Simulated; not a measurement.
# Sc5Ru5, LDA: a self-consistent calculation at fixed positions

Program: an electronic-structure code (development build), plane waves with its own PAW datasets. The cell is a slab in vacuum. It was generated, and needn't be a real material.

## Input

Lengths are in Å, energies in eV and positions fractional. Keys for the starting density, mixing and convergence are left out.

```yaml
crystal:
  lattice:
    - [3.164829, 0.0, 0.0]
    - [0.017829, 3.17777, 0.0]
    - [0.0, 0.0, 27.611939]
  symmetry: { detect: false, time_reversal: true }
  atoms:
    - { symbol: Sc, position: [0.357137, 0.497238, 0.028017] }
    - { symbol: Sc, position: [0.550352, 0.466825, 0.146376] }
    - { symbol: Sc, position: [0.509155, 0.465262, 0.251128] }
    - { symbol: Sc, position: [0.401299, 0.431132, 0.373229] }
    - { symbol: Sc, position: [0.490657, 0.524697, 0.487731] }
    - { symbol: Ru, position: [0.087368, 0.008776, 0.091244], spin: 2.0 }
    - { symbol: Ru, position: [0.084065, 0.989079, 0.190209], spin: 2.0 }
    - { symbol: Ru, position: [0.951824, 0.94467, 0.314996], spin: 2.0 }
    - { symbol: Ru, position: [0.979738, 0.013385, 0.425794], spin: 2.0 }
    - { symbol: Ru, position: [0.872599, 0.042383, 0.562198], spin: 2.0 }
kpoints:
  mp_grid: { grid: [6, 6, 1], shift: [0.5, 0.0, 0.0] }
magnetization:
  spin_polarized: true
  magnetic_field: 6.39
scf:
  occupations: { method: gaussian, width: 0.0139 }
  lower_state_search: standard
hamiltonian:
  pseudopotentials: { kind: paw }
  xc: lda
basis:
  ecutwfc: 420
```

## Result

- Free energy: -39235.8249 eV per cell, -3923.5825 eV per atom (its zero depends on the PAW datasets)
- Energy extrapolated to zero smearing: -39235.8246 eV per cell
- Valence electrons: 135
- k-points at the start of the run: 18
- Spin: collinear
- Total spin moment of the cell: about 1.4 μB

Electrons near each atom are the smooth valence density's integral over a sphere (radii in Å: Sc 1.40, Ru 1.40). The spheres may overlap, only waves up to 11 Å⁻¹ are summed, and the values aren't ionic charges. The spin moments are the program's own, from other spheres that don't overlap.

| Atom | Electrons | Spin moment, μB |
|---|---|---|
| Sc 1 | 9.73 | 0.00 |
| Sc 2 | 10.34 | 0.00 |
| Sc 3 | 9.85 | 0.00 |
| Sc 4 | 10.12 | -0.01 |
| Sc 5 | 9.66 | -0.06 |
| Ru 6 | 15.32 | -0.01 |
| Ru 7 | 15.48 | 0.00 |
| Ru 8 | 15.15 | 0.01 |
| Ru 9 | 15.29 | 0.05 |
| Ru 10 | 14.65 | 1.33 |

Long-wave Fourier components of the smooth valence density, as its integral over the cell times exp(-iG·r), in electrons:

| h k l | d, Å | Re | Im |
|---|---|---|---|
| 0 0 1 | 27.612 | -17.3 | -69.3 |
| 0 0 2 | 13.806 | 11.5 | -13.5 |
| 0 0 3 | 9.204 | -13.1 | -12.5 |
| 0 0 4 | 6.903 | -5.38 | -10.6 |
| 0 0 5 | 5.522 | 4.17 | 5.64 |
| 0 0 6 | 4.602 | -5.41 | -8.79 |
| 0 0 7 | 3.945 | 10.5 | -6.24 |
| 0 0 8 | 3.451 | -18.5 | -1.88 |
| 0 1 0 | 3.178 | 17.6 | -4.67 |
| 1 0 0 | 3.165 | 15.1 | -5.91 |
| 0 1 1 | 3.157 | -9.45 | -5.30 |
| 0 1 -1 | 3.157 | -8.68 | 8.54 |
| 1 0 1 | 3.144 | -15.0 | -22.8 |
| 1 0 -1 | 3.144 | 2.46 | -9.24 |

This state isn't known to be the ground state.
